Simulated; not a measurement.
# CaO, r2SCAN: a self-consistent calculation at fixed positions

Program: an electronic-structure code (development build), plane waves with its own PAW datasets. The cell matches entry 9006723 of the Crystallography Open Database, at 1.037 times its volume per atom.

## Input

Lengths are in Å, energies in eV and positions fractional. Keys for the starting density, mixing and convergence are left out.

```yaml
crystal:
  lattice:
    - [0.0, 2.48708814, 2.48708814]
    - [2.48708814, 0.0, 2.48708814]
    - [2.48708814, 2.48708814, 0.0]
  atoms:
    - { symbol: Ca, position: [0.0, 0.0, 0.0] }
    - { symbol: O, position: [0.5, 0.5, 0.5] }
kpoints:
  mp_grid: { grid: [6, 6, 6], shift: [0.0, 0.0, 0.0] }
magnetization:
  spin_polarized: false
scf:
  occupations: { method: fermi_dirac }
  lower_state_search: "off"
hamiltonian:
  pseudopotentials: { kind: paw }
  xc: r2scan
basis:
  ecutwfc: 500
```

## Result

- Free energy: -2393.9821 eV per cell, -1196.9911 eV per atom (its zero depends on the PAW datasets)
- Energy extrapolated to zero smearing: -2393.9821 eV per cell
- Valence electrons: 16
- k-points at the start of the run: 16
- Spin: not polarised

Electrons near each atom are the smooth valence density's integral over a sphere (radii in Å: Ca 1.40, O 0.95). The spheres may overlap, only waves up to 11 Å⁻¹ are summed, and the values aren't ionic charges.

| Atom | Electrons |
|---|---|
| Ca 1 | 8.50 |
| O 2 | 5.65 |

Long-wave Fourier components of the smooth valence density, as its integral over the cell times exp(-iG·r), in electrons:

| h k l | d, Å | Re | Im |
|---|---|---|---|
| 0 0 1 | 2.872 | 0.96 | 0.00 |
| 0 1 0 | 2.872 | 0.96 | 0.00 |
| 1 0 0 | 2.872 | 0.96 | 0.00 |
| 1 1 1 | 2.872 | 0.96 | 0.00 |
| 0 1 1 | 2.487 | 8.71 | 0.00 |
| 1 0 1 | 2.487 | 8.71 | 0.00 |
| 1 1 0 | 2.487 | 8.71 | 0.00 |
| 1 2 1 | 1.759 | 5.26 | 0.00 |
| 2 1 1 | 1.759 | 5.26 | 0.00 |
| 0 1 -1 | 1.759 | 5.26 | 0.00 |
| 1 0 -1 | 1.759 | 5.26 | 0.00 |
| 1 1 2 | 1.759 | 5.26 | 0.00 |
| 1 -1 0 | 1.759 | 5.26 | 0.00 |
| 0 1 2 | 1.500 | 0.28 | 0.00 |

This state isn't known to be the ground state.
